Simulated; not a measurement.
# H8Cl2N4Zn, r2SCAN: a self-consistent calculation at fixed positions

Program: an electronic-structure code (development build), plane waves with its own PAW datasets. The cell matches entry 2310379 of the Crystallography Open Database, at 0.981 times its volume per atom.

## Input

Lengths are in Å, energies in eV and positions fractional. Keys for the starting density, mixing and convergence are left out.

```yaml
crystal:
  lattice:
    - [4.466282, 3.9347, 0.0]
    - [4.466282, -3.9347, 0.0]
    - [1.098715, 0.0, -3.953797]
  atoms:
    - { symbol: H, position: [0.325, 0.999, 0.464] }
    - { symbol: H, position: [0.001, 0.675, 0.536] }
    - { symbol: H, position: [0.675, 0.001, 0.536] }
    - { symbol: H, position: [0.999, 0.325, 0.464] }
    - { symbol: Cl, position: [0.2868, 0.2868, 0.0] }
    - { symbol: Cl, position: [0.7132, 0.7132, 0.0] }
    - { symbol: "N", position: [0.239, 0.855, 0.619] }
    - { symbol: "N", position: [0.145, 0.761, 0.381] }
    - { symbol: "N", position: [0.761, 0.145, 0.381] }
    - { symbol: "N", position: [0.855, 0.239, 0.619] }
    - { symbol: H, position: [0.384, 0.734, 0.67] }
    - { symbol: H, position: [0.266, 0.616, 0.33] }
    - { symbol: H, position: [0.616, 0.266, 0.33] }
    - { symbol: H, position: [0.734, 0.384, 0.67] }
    - { symbol: Zn, position: [0.0, 0.0, 0.0] }
kpoints:
  mp_grid: { grid: [3, 3, 5], shift: [0.5, 0.5, 0.0] }
magnetization:
  spin_polarized: false
scf:
  occupations: { method: fermi_dirac }
  lower_state_search: "off"
hamiltonian:
  pseudopotentials: { kind: paw }
  xc: r2scan
basis:
  ecutwfc: 500
```

## Result

- Free energy: -7165.2940 eV per cell, -477.6863 eV per atom (its zero depends on the PAW datasets)
- Energy extrapolated to zero smearing: -7165.2940 eV per cell
- Valence electrons: 54
- k-points at the start of the run: 16
- Spin: not polarised

Electrons near each atom are the smooth valence density's integral over a sphere (radii in Å: H 0.66, Cl 1.28, N 1.02, Zn 1.40). The spheres may overlap, only waves up to 11 Å⁻¹ are summed, and the values aren't ionic charges.

| Atom | Electrons |
|---|---|
| H 1 | 0.87 |
| H 2 | 0.87 |
| H 3 | 0.87 |
| H 4 | 0.87 |
| Cl 5 | 6.24 |
| Cl 6 | 6.24 |
| N 7 | 5.41 |
| N 8 | 5.41 |
| N 9 | 5.41 |
| N 10 | 5.41 |
| H 11 | 0.86 |
| H 12 | 0.86 |
| H 13 | 0.86 |
| H 14 | 0.86 |
| Zn 15 | 11.40 |

Long-wave Fourier components of the smooth valence density, as its integral over the cell times exp(-iG·r), in electrons:

| h k l | d, Å | Re | Im |
|---|---|---|---|
| 0 1 0 | 5.808 | 13.6 | 0.00 |
| 1 0 0 | 5.808 | 13.6 | 0.00 |
| 1 1 0 | 4.303 | 15.1 | 0.00 |
| 0 0 1 | 3.954 | 3.77 | 0.00 |
| 1 -1 0 | 3.935 | 4.30 | 0.00 |
| 0 1 1 | 3.583 | 3.73 | 0.00 |
| 1 0 1 | 3.583 | 3.73 | 0.00 |
| 1 1 1 | 3.400 | -0.44 | 0.00 |
| 0 1 -1 | 3.024 | 2.85 | 0.00 |
| 1 0 -1 | 3.024 | 2.85 | 0.00 |
| 0 2 0 | 2.904 | -6.43 | 0.00 |
| 2 0 0 | 2.904 | -6.43 | 0.00 |
| 1 -1 1 | 2.789 | 22.8 | 0.00 |
| 1 -1 -1 | 2.789 | 22.8 | 0.00 |

This state isn't known to be the ground state.
